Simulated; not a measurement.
# S8Lu4Cd2, r2SCAN: a self-consistent calculation at fixed positions

Program: an electronic-structure code (development build), plane waves with its own PAW datasets. The cell is a slab in vacuum. It was generated, and needn't be a real material.

## Input

Lengths are in Å, energies in eV and positions fractional. Keys for the starting density, mixing and convergence are left out.

```yaml
crystal:
  lattice:
    - [7.998241, 0.0, 0.0]
    - [3.965471, 6.889222, 0.0]
    - [0.0, 0.0, 21.93401803]
  atoms:
    - { symbol: S, position: [0.672993, 0.668477, 0.61179962] }
    - { symbol: S, position: [0.999874, 0.500906, 0.46120478] }
    - { symbol: S, position: [0.153627, 0.664144, 0.6119968] }
    - { symbol: S, position: [0.165172, 0.161094, 0.61109385] }
    - { symbol: S, position: [0.663235, 0.159041, 0.6124741] }
    - { symbol: S, position: [0.98804, 0.000469, 0.4624657] }
    - { symbol: S, position: [0.495584, 0.49701, 0.45983616] }
    - { symbol: S, position: [0.503053, 0.997324, 0.46254501] }
    - { symbol: Lu, position: [0.663067, 0.662632, 0.38761175] }
    - { symbol: Lu, position: [0.665241, 0.160727, 0.39010524] }
    - { symbol: Lu, position: [0.168074, 0.663856, 0.3875259] }
    - { symbol: Lu, position: [0.827878, 0.827763, 0.53600197] }
    - { symbol: Cd, position: [0.169229, 0.164451, 0.49951433] }
    - { symbol: Cd, position: [0.489452, 0.50347, 0.57352281] }
kpoints:
  mp_grid: { grid: [3, 3, 1], shift: [0.0, 0.0, 0.0] }
magnetization:
  spin_polarized: false
scf:
  occupations: { method: fermi_dirac, width: 0.0269 }
  lower_state_search: "off"
hamiltonian:
  pseudopotentials: { kind: paw }
  xc: r2scan
efield:
  axis: 3
  dipole_correction: true
basis:
  ecutwfc: 500
```

## Result

- Free energy: -82763.5246 eV per cell, -5911.6803 eV per atom (its zero depends on the PAW datasets)
- Energy extrapolated to zero smearing: -82763.4935 eV per cell
- Valence electrons: 188
- k-points at the start of the run: 5
- Spin: not polarised

Electrons near each atom are the smooth valence density's integral over a sphere (radii in Å: S 1.32, Lu 1.40, Cd 1.40). The spheres may overlap, only waves up to 11 Å⁻¹ are summed, and the values aren't ionic charges.

| Atom | Electrons |
|---|---|
| S 1 | 5.06 |
| S 2 | 5.36 |
| S 3 | 5.06 |
| S 4 | 4.91 |
| S 5 | 5.04 |
| S 6 | 5.35 |
| S 7 | 5.36 |
| S 8 | 5.38 |
| Lu 9 | 22.57 |
| Lu 10 | 22.61 |
| Lu 11 | 22.58 |
| Lu 12 | 22.70 |
| Cd 13 | 18.82 |
| Cd 14 | 18.76 |

Long-wave Fourier components of the smooth valence density, as its integral over the cell times exp(-iG·r), in electrons:

| h k l | d, Å | Re | Im |
|---|---|---|---|
| 0 0 1 | 21.934 | -159 | -23.7 |
| 0 0 2 | 10.967 | 88.2 | 33.1 |
| 0 0 3 | 7.311 | -9.93 | -22.7 |
| 1 0 0 | 6.932 | -10.3 | 22.9 |
| 1 1 0 | 6.903 | 6.79 | 24.8 |
| 0 1 0 | 6.889 | -9.35 | 24.7 |
| 1 0 1 | 6.610 | 14.0 | -15.4 |
| 1 0 -1 | 6.610 | -2.13 | -20.2 |
| 1 1 1 | 6.584 | 5.03 | -21.8 |
| 1 1 -1 | 6.584 | -10.5 | -17.0 |
| 0 1 1 | 6.573 | 12.9 | -16.8 |
| 0 1 -1 | 6.573 | -3.24 | -21.2 |
| 1 0 2 | 5.860 | -5.29 | 2.65 |
| 1 0 -2 | 5.860 | 15.7 | 7.58 |

This state isn't known to be the ground state.
